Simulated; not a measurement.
# Cu2F4, r2SCAN: a self-consistent calculation at fixed positions

Program: an electronic-structure code (development build), plane waves with its own PAW datasets. The cell is a known structure type with other elements put in, at an estimated volume. It was generated, and needn't be a real material.

## Input

Lengths are in Å, energies in eV and positions fractional. Keys for the starting density, mixing and convergence are left out.

```yaml
crystal:
  lattice:
    - [4.69589996, 0.0, 0.0]
    - [0.0, 4.69589996, 0.0]
    - [0.0, 0.0, 3.08685771]
  atoms:
    - { symbol: Cu, position: [0.0, 0.0, 0.0], spin: 1.0 }
    - { symbol: Cu, position: [0.5, 0.5, 0.5], spin: 1.0 }
    - { symbol: F, position: [0.304, 0.304, 0.0] }
    - { symbol: F, position: [0.696, 0.696, 0.0] }
    - { symbol: F, position: [0.804, 0.196, 0.5] }
    - { symbol: F, position: [0.196, 0.804, 0.5] }
kpoints:
  mp_grid: { grid: [4, 4, 6], shift: [0.0, 0.0, 0.0] }
magnetization:
  spin_polarized: true
scf:
  occupations: { method: fermi_dirac, width: 0.0435 }
hamiltonian:
  pseudopotentials: { kind: paw }
  xc: r2scan
basis:
  ecutwfc: 500
```

## Result

- Free energy: -16500.5413 eV per cell, -2750.0902 eV per atom (its zero depends on the PAW datasets)
- Energy extrapolated to zero smearing: -16500.5344 eV per cell
- Valence electrons: 66
- k-points at the start of the run: 24
- Spin: collinear
- Total spin moment of the cell: about 2.0 μB

Electrons near each atom are the smooth valence density's integral over a sphere (radii in Å: Cu 1.40, F 0.96). The spheres may overlap, only waves up to 11 Å⁻¹ are summed, and the values aren't ionic charges. The spin moments are the program's own, from other spheres that don't overlap.

| Atom | Electrons | Spin moment, μB |
|---|---|---|
| Cu 1 | 18.72 | 0.77 |
| Cu 2 | 18.72 | 0.77 |
| F 3 | 6.74 | 0.12 |
| F 4 | 6.74 | 0.12 |
| F 5 | 6.74 | 0.12 |
| F 6 | 6.74 | 0.12 |

Long-wave Fourier components of the smooth valence density, as its integral over the cell times exp(-iG·r), in electrons:

| h k l | d, Å | Re | Im |
|---|---|---|---|
| 1 1 0 | 3.321 | 32.4 | 0.00 |
| 1 -1 0 | 3.321 | 32.4 | 0.00 |
| 0 1 1 | 2.579 | 20.2 | 0.00 |
| 0 1 -1 | 2.579 | 20.2 | 0.00 |
| 1 0 1 | 2.579 | 20.2 | 0.00 |
| 1 0 -1 | 2.579 | 20.2 | 0.00 |
| 0 2 0 | 2.348 | 11.0 | 0.00 |
| 2 0 0 | 2.348 | 11.0 | 0.00 |
| 1 1 1 | 2.261 | -16.0 | 0.00 |
| 1 1 -1 | 2.261 | -16.0 | 0.00 |
| 1 -1 1 | 2.261 | 16.0 | 0.00 |
| 1 -1 -1 | 2.261 | 16.0 | 0.00 |
| 1 2 0 | 2.100 | 9.94 | 0.00 |
| 1 -2 0 | 2.100 | -9.94 | 0.00 |

This state isn't known to be the ground state.
